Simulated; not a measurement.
# SiMg2O4, revPBE: a self-consistent calculation at fixed positions

Program: an electronic-structure code (development build), plane waves with its own PAW datasets. The cell matches entry 9000275 of the Crystallography Open Database, at 1.005 times its volume per atom.

## Input

Lengths are in Å, energies in eV and positions fractional. Keys for the starting density, mixing and convergence are left out.

```yaml
crystal:
  lattice:
    - [-1.75803054, 1.75803054, 5.23402255]
    - [1.75803054, -1.75803054, 5.23402255]
    - [1.75803054, 1.75803054, -5.23402255]
  atoms:
    - { symbol: Si, position: [0.0, 0.0, 0.0] }
    - { symbol: Mg, position: [0.374, 0.374, 0.0] }
    - { symbol: Mg, position: [0.626, 0.626, 0.0] }
    - { symbol: O, position: [0.5, 0.0, 0.5] }
    - { symbol: O, position: [0.0, 0.5, 0.5] }
    - { symbol: O, position: [0.1647, 0.1647, 0.0] }
    - { symbol: O, position: [0.8353, 0.8353, 0.0] }
kpoints:
  mp_grid: { grid: [5, 5, 7], shift: [0.0, 0.0, 0.5] }
magnetization:
  spin_polarized: false
scf:
  occupations: { method: gaussian, width: 0.0184 }
  lower_state_search: "off"
hamiltonian:
  pseudopotentials: { kind: paw }
  xc: revpbe
basis:
  ecutwfc: 420
```

## Result

- Free energy: -6770.3343 eV per cell, -967.1906 eV per atom (its zero depends on the PAW datasets)
- Energy extrapolated to zero smearing: -6770.3343 eV per cell
- Valence electrons: 48
- k-points at the start of the run: 54
- Spin: not polarised

Electrons near each atom are the smooth valence density's integral over a sphere (radii in Å: Si 1.40, Mg 1.40, O 0.95). The spheres may overlap, only waves up to 11 Å⁻¹ are summed, and the values aren't ionic charges.

| Atom | Electrons |
|---|---|
| Si 1 | 7.19 |
| Mg 2 | 9.19 |
| Mg 3 | 9.19 |
| O 4 | 6.02 |
| O 5 | 6.02 |
| O 6 | 5.81 |
| O 7 | 5.81 |

Long-wave Fourier components of the smooth valence density, as the integral over the cell of the density times exp(-iG·r), in electrons:

| h k l | d, Å | Re | Im |
|---|---|---|---|
| 1 1 -1 | 5.234 | 7.84 | 0.00 |
| 0 1 0 | 3.333 | -4.14 | 0.00 |
| 0 1 -1 | 3.333 | -4.14 | 0.00 |
| 1 0 0 | 3.333 | -4.14 | 0.00 |
| 1 0 -1 | 3.333 | -4.14 | 0.00 |
| 2 2 -2 | 2.617 | -8.97 | 0.00 |
| 0 0 1 | 2.486 | 13.4 | 0.00 |
| 1 -1 0 | 2.486 | 13.4 | 0.00 |
| 1 2 -2 | 2.477 | 1.84 | 0.00 |
| 1 2 -1 | 2.477 | 1.84 | 0.00 |
| 2 1 -2 | 2.477 | 1.84 | 0.00 |
| 2 1 -1 | 2.477 | 1.84 | 0.00 |
| 0 2 -1 | 2.246 | -10.4 | 0.00 |
| 1 1 0 | 2.246 | -10.4 | 0.00 |

This state isn't known to be the ground state.
